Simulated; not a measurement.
# F6VHf, r2SCAN: a self-consistent calculation at fixed positions

Program: an electronic-structure code (development build), plane waves with its own PAW datasets. The cell matches entry 1532184 of the Crystallography Open Database, at 1.022 times its volume per atom.

## Input

Lengths are in Å, energies in eV and positions fractional. Keys for the starting density, mixing and convergence are left out.

```yaml
crystal:
  lattice:
    - [0.0, 4.05028265, 4.05028265]
    - [4.05028265, 0.0, 4.05028265]
    - [4.05028265, 4.05028265, 0.0]
  atoms:
    - { symbol: F, position: [0.24491, 0.24491, 0.75509] }
    - { symbol: F, position: [0.75509, 0.75509, 0.24491] }
    - { symbol: F, position: [0.75509, 0.24491, 0.24491] }
    - { symbol: F, position: [0.24491, 0.75509, 0.75509] }
    - { symbol: F, position: [0.24491, 0.75509, 0.24491] }
    - { symbol: F, position: [0.75509, 0.24491, 0.75509] }
    - { symbol: V, position: [0.5, 0.5, 0.5] }
    - { symbol: Hf, position: [0.0, 0.0, 0.0] }
kpoints:
  mp_grid: { grid: [4, 4, 4], shift: [0.0, 0.0, 0.0] }
magnetization:
  spin_polarized: true
scf:
  occupations: { method: fermi_dirac }
hamiltonian:
  pseudopotentials: { kind: paw }
  xc: r2scan
basis:
  ecutwfc: 500
```

## Result

- Free energy: -23520.7442 eV per cell, -2940.0930 eV per atom (its zero depends on the PAW datasets)
- Energy extrapolated to zero smearing: -23520.7442 eV per cell
- Valence electrons: 81
- k-points at the start of the run: 8
- Spin: collinear
- Total spin moment of the cell: about 3.0 μB

Electrons near each atom are the smooth valence density's integral over a sphere (radii in Å: F 0.96, V 1.40, Hf 1.40). The spheres may overlap, only waves up to 11 Å⁻¹ are summed, and the values aren't ionic charges. The spin moments are the program's own, from other spheres that don't overlap.

| Atom | Electrons | Spin moment, μB |
|---|---|---|
| F 1 | 6.80 | 0.01 |
| F 2 | 6.80 | 0.01 |
| F 3 | 6.80 | 0.01 |
| F 4 | 6.80 | 0.01 |
| F 5 | 6.80 | 0.01 |
| F 6 | 6.80 | 0.01 |
| V 7 | 12.22 | 2.26 |
| Hf 8 | 24.57 | 0.02 |

Long-wave Fourier components of the smooth valence density, as its integral over the cell times exp(-iG·r), in electrons:

| h k l | d, Å | Re | Im |
|---|---|---|---|
| 0 0 1 | 4.677 | 12.0 | 0.00 |
| 0 1 0 | 4.677 | 12.0 | 0.00 |
| 1 0 0 | 4.677 | 12.0 | 0.00 |
| 1 1 1 | 4.677 | 12.0 | 0.00 |
| 0 1 1 | 4.050 | 42.3 | 0.00 |
| 1 0 1 | 4.050 | 42.3 | 0.00 |
| 1 1 0 | 4.050 | 42.3 | 0.00 |
| 0 1 -1 | 2.864 | 14.2 | 0.00 |
| 1 0 -1 | 2.864 | 14.2 | 0.00 |
| 1 1 2 | 2.864 | 14.2 | 0.00 |
| 1 2 1 | 2.864 | 14.2 | 0.00 |
| 1 -1 0 | 2.864 | 14.2 | 0.00 |
| 2 1 1 | 2.864 | 14.2 | 0.00 |
| 0 1 2 | 2.442 | 7.44 | 0.00 |

This state isn't known to be the ground state.
